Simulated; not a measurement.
# Co2C2O6, PBE: a self-consistent calculation at fixed positions

Program: an electronic-structure code (development build), plane waves with its own PAW datasets. The cell is strained, with displaced atoms. It was generated, and needn't be a real material.

## Input

Lengths are in Å, energies in eV and positions fractional. Keys for the starting density, mixing and convergence are left out.

```yaml
crystal:
  lattice:
    - [4.645871, 0.049257, -0.038961]
    - [-2.280277, 4.120891, 0.138746]
    - [-0.070124, -2.616335, 4.925467]
  atoms:
    - { symbol: Co, position: [0.004791, 0.998358, 0.000997], spin: 3.0 }
    - { symbol: Co, position: [0.502974, 0.006345, 0.50285], spin: -3.0 }
    - { symbol: C, position: [0.26183, 0.52737, 0.759045] }
    - { symbol: C, position: [0.760346, 0.505669, 0.257831] }
    - { symbol: O, position: [0.967704, 0.220222, 0.733567] }
    - { symbol: O, position: [0.527623, 0.498317, 0.745519] }
    - { symbol: O, position: [0.257079, 0.782505, 0.762671] }
    - { symbol: O, position: [0.031216, 0.773557, 0.247726] }
    - { symbol: O, position: [0.465863, 0.500624, 0.24303] }
    - { symbol: O, position: [0.741363, 0.210813, 0.248159] }
kpoints:
  mp_grid: { grid: [5, 5, 4], shift: [0.5, 0.0, 0.5] }
magnetization:
  spin_polarized: true
scf:
  occupations: { method: fermi_dirac }
hamiltonian:
  pseudopotentials: { kind: paw }
  xc: pbe
basis:
  ecutwfc: 420
```

## Result

- Free energy: -14154.2284 eV per cell, -1415.4228 eV per atom (its zero depends on the PAW datasets)
- Energy extrapolated to zero smearing: -14154.1893 eV per cell
- Valence electrons: 78
- k-points at the start of the run: 50
- Spin: collinear
- Total spin moment of the cell: about 0.0 μB

Electrons near each atom are the smooth valence density's integral over a sphere (radii in Å: Co 1.39, C 1.06, O 0.95). The spheres may overlap, only waves up to 11 Å⁻¹ are summed, and the values aren't ionic charges. The spin moments are the program's own, from other spheres that don't overlap.

| Atom | Electrons | Spin moment, μB |
|---|---|---|
| Co 1 | 16.28 | 2.45 |
| Co 2 | 16.37 | -2.45 |
| C 3 | 5.87 | 0.00 |
| C 4 | 5.42 | 0.00 |
| O 5 | 5.84 | -0.01 |
| O 6 | 5.93 | 0.00 |
| O 7 | 6.10 | 0.00 |
| O 8 | 5.93 | 0.00 |
| O 9 | 5.85 | 0.00 |
| O 10 | 5.90 | 0.00 |

Long-wave Fourier components of the smooth valence density, as the integral over the cell of the density times exp(-iG·r), in electrons:

| h k l | d, Å | Re | Im |
|---|---|---|---|
| 0 0 1 | 4.998 | 0.12 | 0.14 |
| 1 0 0 | 3.958 | -0.56 | -0.31 |
| 0 1 -1 | 3.932 | 0.06 | 1.48 |
| 1 -1 0 | 3.920 | -0.65 | -0.49 |
| 0 1 0 | 3.717 | 16.3 | 0.10 |
| 1 0 -1 | 3.570 | 15.7 | -0.76 |
| 1 -1 1 | 3.476 | 15.6 | -0.86 |
| 1 -1 -1 | 2.801 | 32.6 | -0.27 |
| 1 0 1 | 2.782 | 32.2 | -1.78 |
| 0 1 -2 | 2.701 | 33.6 | -0.40 |
| 0 0 2 | 2.499 | -3.69 | -1.13 |
| 0 1 1 | 2.499 | -0.15 | 1.42 |
| 1 0 -2 | 2.403 | -0.33 | 0.10 |
| 1 1 -1 | 2.395 | 14.7 | -0.82 |

This state isn't known to be the ground state.
